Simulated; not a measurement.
# Zn2P2Sr, PBE: a self-consistent calculation at fixed positions

Program: an electronic-structure code (development build), plane waves with its own PAW datasets. The cell is a known structure type with other elements put in, at an estimated volume. It was generated, and needn't be a real material.

## Input

Lengths are in Å, energies in eV and positions fractional. Keys for the starting density, mixing and convergence are left out.

```yaml
crystal:
  lattice:
    - [2.081404, 3.605097, 0.0]
    - [-2.081404, 3.605097, 0.0]
    - [0.0, 0.0, 7.04729]
  atoms:
    - { symbol: Zn, position: [0.3333, 0.3334, 0.6318] }
    - { symbol: Zn, position: [0.6667, 0.6666, 0.3682] }
    - { symbol: P, position: [0.3333, 0.3334, 0.2606] }
    - { symbol: P, position: [0.6667, 0.6666, 0.7394] }
    - { symbol: Sr, position: [0.0, 0.0, 0.0] }
kpoints:
  mp_grid: { grid: [5, 5, 3], shift: [0.0, 0.0, 0.5] }
magnetization:
  spin_polarized: false
scf:
  occupations: { method: fermi_dirac }
  lower_state_search: "off"
hamiltonian:
  pseudopotentials: { kind: paw }
  xc: pbe
basis:
  ecutwfc: 420
```

## Result

- Free energy: -11697.0706 eV per cell, -2339.4141 eV per atom (its zero depends on the PAW datasets)
- Energy extrapolated to zero smearing: -11697.0701 eV per cell
- Valence electrons: 44
- k-points at the start of the run: 24
- Spin: not polarised

Electrons near each atom are the smooth valence density's integral over a sphere (radii in Å: Zn 1.40, P 1.39, Sr 1.40). The spheres may overlap, only waves up to 11 Å⁻¹ are summed, and the values aren't ionic charges.

| Atom | Electrons |
|---|---|
| Zn 1 | 11.22 |
| Zn 2 | 11.22 |
| P 3 | 4.60 |
| P 4 | 4.60 |
| Sr 5 | 8.08 |

Long-wave Fourier components of the smooth valence density, as its integral over the cell times exp(-iG·r), in electrons:

| h k l | d, Å | Re | Im |
|---|---|---|---|
| 0 0 1 | 7.047 | -7.17 | 0.00 |
| 0 1 0 | 3.605 | -6.16 | 0.00 |
| 1 0 0 | 3.605 | -6.14 | 0.00 |
| 1 1 0 | 3.605 | -6.14 | 0.00 |
| 0 0 2 | 3.524 | -0.97 | 0.00 |
| 0 1 1 | 3.209 | 18.5 | 0.00 |
| 0 1 -1 | 3.209 | 3.52 | 0.00 |
| 1 0 1 | 3.209 | 18.5 | 0.00 |
| 1 0 -1 | 3.209 | 3.51 | 0.00 |
| 1 1 1 | 3.209 | 3.51 | 0.00 |
| 1 1 -1 | 3.209 | 18.5 | 0.00 |
| 0 1 2 | 2.520 | -7.44 | 0.00 |
| 0 1 -2 | 2.520 | 18.3 | 0.00 |
| 1 0 2 | 2.520 | -7.44 | 0.00 |

This state isn't known to be the ground state.
